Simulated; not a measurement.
# O4BrBi2Dy, a composed functional: a self-consistent calculation at fixed positions

Program: an electronic-structure code (development build), plane waves with its own PAW datasets. The cell is disordered. It was generated, and needn't be a real material.

## Input

Lengths are in Å, energies in eV and positions fractional. Keys for the starting density, mixing and convergence are left out.

```yaml
crystal:
  lattice:
    - [5.558206, 0.271749, -0.155852]
    - [-0.904084, 4.388594, 0.270631]
    - [0.786975, 0.153007, 5.945664]
  atoms:
    - { symbol: O, position: [0.301156, 0.040932, 0.79992] }
    - { symbol: O, position: [0.102158, 0.366125, 0.597049] }
    - { symbol: O, position: [0.836649, 0.470456, 0.343763] }
    - { symbol: O, position: [0.95466, 0.519549, 0.864293] }
    - { symbol: Br, position: [0.049765, 0.861777, 0.526566] }
    - { symbol: Bi, position: [0.816636, 0.936238, 0.075773] }
    - { symbol: Bi, position: [0.533819, 0.65612, 0.617206] }
    - { symbol: Dy, position: [0.307801, 0.427594, 0.149115] }
kpoints:
  mp_grid: { grid: [4, 4, 3], shift: [0.0, 0.0, 0.0] }
magnetization:
  spin_polarized: false
scf:
  occupations: { method: tetrahedron }
  lower_state_search: "off"
hamiltonian:
  pseudopotentials: { kind: paw }
  xc: { exchange: { rpbe: 0.15, slater: 0.85 }, correlation: pbe }
basis:
  ecutwfc: 420
```

## Result

- Free energy: -39326.6907 eV per cell, -4915.8363 eV per atom (its zero depends on the PAW datasets)
- Valence electrons: 81
- k-points at the start of the run: 26
- Spin: not polarised

Electrons near each atom are the smooth valence density's integral over a sphere (radii in Å: O 0.95, Br 1.40, Bi 1.40, Dy 1.40). The spheres may overlap, only waves up to 11 Å⁻¹ are summed, and the values aren't ionic charges.

| Atom | Electrons |
|---|---|
| O 1 | 5.34 |
| O 2 | 5.33 |
| O 3 | 5.37 |
| O 4 | 5.35 |
| Br 5 | 5.99 |
| Bi 6 | 12.61 |
| Bi 7 | 12.60 |
| Dy 8 | 17.73 |

Long-wave Fourier components of the smooth valence density, as the integral over the cell of the density times exp(-iG·r), in electrons:

| h k l | d, Å | Re | Im |
|---|---|---|---|
| 0 0 1 | 5.949 | 4.43 | -2.28 |
| 1 0 0 | 5.463 | 3.02 | -6.15 |
| 0 1 0 | 4.422 | -15.9 | 4.06 |
| 1 0 1 | 4.277 | 2.62 | -2.35 |
| 1 0 -1 | 3.811 | 1.16 | 0.20 |
| 1 -1 0 | 3.747 | 17.2 | 13.9 |
| 0 1 1 | 3.685 | -1.80 | 0.73 |
| 0 1 -1 | 3.427 | 11.6 | -11.2 |
| 1 1 0 | 3.193 | -8.42 | 5.40 |
| 1 -1 1 | 3.192 | 11.5 | -3.05 |
| 1 -1 -1 | 3.150 | -2.15 | 11.8 |
| 0 0 2 | 2.975 | -0.22 | -19.8 |
| 1 1 1 | 2.968 | 15.0 | 16.0 |
| 1 0 2 | 2.749 | -3.22 | 17.2 |

This state isn't known to be the ground state. Spin polarisation was switched off, and a magnetic state may lie much lower.
